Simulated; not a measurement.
# Bi2Au2S4Tl2, PBE with spin-orbit coupling: a self-consistent calculation at fixed positions

Program: an electronic-structure code (development build), plane waves with its own PAW datasets. The cell is a known structure type with other elements put in, then strained and with its atoms displaced. It was generated, and needn't be a real material.

## Input

Lengths are in Å, energies in eV and positions fractional. Keys for the starting density, mixing and convergence are left out.

```yaml
crystal:
  lattice:
    - [6.494323, 0.02706, -0.037848]
    - [3.218275, -6.991104, 0.035439]
    - [0.034707, 0.0467, -6.053044]
  atoms:
    - { symbol: Bi, position: [0.72374, 0.00447, 0.505066] }
    - { symbol: Bi, position: [0.254315, 0.006229, 0.481624] }
    - { symbol: Au, position: [0.52065, 0.994924, 0.999749] }
    - { symbol: Au, position: [0.003854, 0.999568, 0.97838] }
    - { symbol: S, position: [0.619834, 0.773043, 0.694386] }
    - { symbol: S, position: [0.892564, 0.193232, 0.702976] }
    - { symbol: S, position: [0.424578, 0.212523, 0.285044] }
    - { symbol: S, position: [0.136687, 0.786388, 0.294725] }
    - { symbol: Tl, position: [0.259829, 0.503935, 0.770256] }
    - { symbol: Tl, position: [0.746023, 0.518687, 0.227721] }
kpoints:
  mp_grid: { grid: [3, 3, 3], shift: [0.0, 0.0, 0.0] }
magnetization:
  noncollinear: true
  spin_orbit: true
scf:
  occupations: { method: fermi_dirac }
hamiltonian:
  pseudopotentials: { kind: paw_fr }
  xc: pbe
basis:
  ecutwfc: 420
```

## Result

- Free energy: -77815.2922 eV per cell, -7781.5292 eV per atom (its zero depends on the PAW datasets)
- Energy extrapolated to zero smearing: -77815.2187 eV per cell
- Valence electrons: 118
- k-points at the start of the run: 14
- Spin: spinor wavefunctions, with every site's spin moment under 0.01 μB

Electrons near each atom are the smooth valence density's integral over a sphere (radii in Å: Bi 1.40, Au 1.40, S 1.32, Tl 1.40). The spheres may overlap, only waves up to 11 Å⁻¹ are summed, and the values aren't ionic charges.

| Atom | Electrons |
|---|---|
| Bi 1 | 13.13 |
| Bi 2 | 13.04 |
| Au 3 | 17.91 |
| Au 4 | 17.97 |
| S 5 | 5.42 |
| S 6 | 5.64 |
| S 7 | 5.56 |
| S 8 | 5.38 |
| Tl 9 | 11.12 |
| Tl 10 | 11.13 |

Long-wave Fourier components of the smooth valence density, as its integral over the cell times exp(-iG·r), in electrons:

| h k l | d, Å | Re | Im |
|---|---|---|---|
| 0 1 0 | 7.004 | 42.8 | 1.63 |
| 0 0 1 | 6.052 | 5.86 | 1.07 |
| 1 0 0 | 5.910 | -4.08 | 2.07 |
| 1 1 0 | 5.873 | -0.99 | 1.61 |
| 0 1 -1 | 4.615 | 4.12 | -0.30 |
| 0 1 1 | 4.545 | 5.49 | 2.10 |
| 1 0 1 | 4.265 | 9.02 | 4.15 |
| 1 1 1 | 4.223 | -8.76 | 4.35 |
| 1 1 -1 | 4.207 | 12.1 | -1.81 |
| 1 0 -1 | 4.193 | -4.95 | -1.50 |
| 1 -1 0 | 3.806 | -0.40 | 1.72 |
| 1 2 0 | 3.776 | 1.10 | 0.30 |
| 0 2 0 | 3.502 | 48.7 | -3.82 |
| 1 -1 1 | 3.250 | -24.2 | 3.90 |

This state isn't known to be the ground state.
